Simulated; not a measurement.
# Se2C2F6, PBE with spin-orbit coupling: a self-consistent calculation at fixed positions

Program: an electronic-structure code (development build), plane waves with its own PAW datasets. The cell is a known structure type with other elements put in, at an estimated volume. It was generated, and needn't be a real material.

## Input

Lengths are in Å, energies in eV and positions fractional. Keys for the starting density, mixing and convergence are left out.

```yaml
crystal:
  lattice:
    - [5.129877, 0.0, 0.0]
    - [-2.564939, 4.442605, 0.0]
    - [-2.564939, 1.480864, 5.538174]
  atoms:
    - { symbol: Se, position: [0.0, 0.0, 0.0] }
    - { symbol: Se, position: [0.5, 0.5, 0.5] }
    - { symbol: C, position: [0.25, 0.75, 0.75] }
    - { symbol: C, position: [0.75, 0.25, 0.25] }
    - { symbol: F, position: [0.52748, 0.75, 0.75] }
    - { symbol: F, position: [0.25, 0.02748, 0.75] }
    - { symbol: F, position: [0.97252, 0.47252, 0.75] }
    - { symbol: F, position: [0.47252, 0.25, 0.25] }
    - { symbol: F, position: [0.75, 0.97252, 0.25] }
    - { symbol: F, position: [0.02748, 0.52748, 0.25] }
kpoints:
  mp_grid: { grid: [4, 4, 3], shift: [0.5, 0.5, 0.0] }
magnetization:
  noncollinear: true
  spin_orbit: true
scf:
  occupations: { method: fermi_dirac, width: 0.0946 }
hamiltonian:
  pseudopotentials: { kind: paw_fr }
  xc: pbe
basis:
  ecutwfc: 420
```

## Result

- Free energy: -16267.7933 eV per cell, -1626.7793 eV per atom (its zero depends on the PAW datasets)
- Energy extrapolated to zero smearing: -16267.6812 eV per cell
- Valence electrons: 82
- k-points at the start of the run: 16
- Spin: spinor wavefunctions, with every site's spin moment under 0.01 μB

Electrons near each atom are the smooth valence density's integral over a sphere (radii in Å: Se 1.40, C 1.06, F 0.96). The spheres may overlap, only waves up to 11 Å⁻¹ are summed, and the values aren't ionic charges.

| Atom | Electrons |
|---|---|
| Se 1 | 14.82 |
| Se 2 | 14.82 |
| C 3 | 4.58 |
| C 4 | 4.58 |
| F 5 | 6.74 |
| F 6 | 6.74 |
| F 7 | 6.74 |
| F 8 | 6.74 |
| F 9 | 6.74 |
| F 10 | 6.74 |

Long-wave Fourier components of the smooth valence density, as its integral over the cell times exp(-iG·r), in electrons:

| h k l | d, Å | Re | Im |
|---|---|---|---|
| 0 1 1 | 3.918 | 12.0 | 0.00 |
| 1 -1 0 | 3.918 | 12.0 | 0.00 |
| 1 0 -1 | 3.918 | 12.0 | 0.00 |
| 0 1 -1 | 3.034 | 33.0 | 0.00 |
| 1 0 1 | 3.034 | 33.0 | 0.00 |
| 1 -1 -2 | 3.034 | 33.0 | 0.00 |
| 0 0 2 | 2.769 | -13.2 | 0.00 |
| 1 1 0 | 2.565 | 10.4 | 0.00 |
| 1 -2 -1 | 2.565 | 10.4 | 0.00 |
| 2 -1 -1 | 2.565 | 10.4 | 0.00 |
| 1 1 1 | 2.327 | 20.8 | 0.00 |
| 1 1 -1 | 2.327 | -20.8 | 0.00 |
| 1 -2 0 | 2.327 | 20.8 | 0.00 |
| 1 -2 -2 | 2.327 | -20.8 | 0.00 |

A later search on this cell and these settings reached a state 39 meV per atom lower, so the state above isn't the ground state.
